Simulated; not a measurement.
# F8Ba2Cu2, PBE: a self-consistent calculation at fixed positions

Program: an electronic-structure code (development build), plane waves with its own PAW datasets. The cell matches entry 1534092 of the Crystallography Open Database, at 0.989 times its volume per atom.

## Input

Lengths are in Å, energies in eV and positions fractional. Keys for the starting density, mixing and convergence are left out.

```yaml
crystal:
  lattice:
    - [4.459857, 0.0, 0.0]
    - [2.229928, -6.960804, 0.0]
    - [0.0, 0.0, -5.53098]
  atoms:
    - { symbol: F, position: [0.9321, 0.1358, 0.965] }
    - { symbol: F, position: [0.0679, 0.8642, 0.465] }
    - { symbol: F, position: [0.4812, 0.0376, 0.6635] }
    - { symbol: F, position: [0.5188, 0.9624, 0.1635] }
    - { symbol: F, position: [0.302, 0.396, 0.7573] }
    - { symbol: F, position: [0.698, 0.604, 0.2573] }
    - { symbol: F, position: [0.3291, 0.3418, 0.245] }
    - { symbol: F, position: [0.6709, 0.6582, 0.745] }
    - { symbol: Ba, position: [0.137, 0.726, 0.0] }
    - { symbol: Ba, position: [0.863, 0.274, 0.5] }
    - { symbol: Cu, position: [0.4074, 0.1852, 0.9761] }
    - { symbol: Cu, position: [0.5926, 0.8148, 0.4761] }
kpoints:
  mp_grid: { grid: [4, 3, 3], shift: [0.0, 0.5, 0.0] }
magnetization:
  spin_polarized: false
scf:
  occupations: { method: fermi_dirac }
  lower_state_search: "off"
hamiltonian:
  pseudopotentials: { kind: paw }
  xc: pbe
basis:
  ecutwfc: 420
```

## Result

- Free energy: -31626.2194 eV per cell, -2635.5183 eV per atom (its zero depends on the PAW datasets)
- Energy extrapolated to zero smearing: -31626.1464 eV per cell
- Valence electrons: 114
- k-points at the start of the run: 14
- Spin: not polarised

Electrons near each atom are the smooth valence density's integral over a sphere (radii in Å: F 0.96, Ba 1.40, Cu 1.40). The spheres may overlap, only waves up to 11 Å⁻¹ are summed, and the values aren't ionic charges.

| Atom | Electrons |
|---|---|
| F 1 | 6.68 |
| F 2 | 6.68 |
| F 3 | 6.72 |
| F 4 | 6.72 |
| F 5 | 6.72 |
| F 6 | 6.72 |
| F 7 | 6.73 |
| F 8 | 6.73 |
| Ba 9 | 7.33 |
| Ba 10 | 7.33 |
| Cu 11 | 19.16 |
| Cu 12 | 19.16 |

Long-wave Fourier components of the smooth valence density, as its integral over the cell times exp(-iG·r), in electrons:

| h k l | d, Å | Re | Im |
|---|---|---|---|
| 0 1 0 | 6.961 | 15.6 | 0.00 |
| 0 1 1 | 4.330 | 6.18 | -26.9 |
| 0 1 -1 | 4.330 | -6.18 | -26.9 |
| 1 0 0 | 4.247 | -30.8 | 0.00 |
| 1 1 0 | 4.247 | -30.8 | 0.00 |
| 0 2 0 | 3.480 | -22.2 | 0.00 |
| 1 0 1 | 3.369 | 3.38 | -18.1 |
| 1 0 -1 | 3.369 | -3.38 | -18.1 |
| 1 1 1 | 3.369 | -3.38 | 18.1 |
| 1 1 -1 | 3.369 | 3.38 | 18.1 |
| 1 2 0 | 3.216 | 12.1 | 0.00 |
| 1 -1 0 | 3.216 | 12.1 | 0.00 |
| 0 2 1 | 2.946 | 9.20 | -29.8 |
| 0 2 -1 | 2.946 | -9.20 | -29.8 |

This state isn't known to be the ground state.
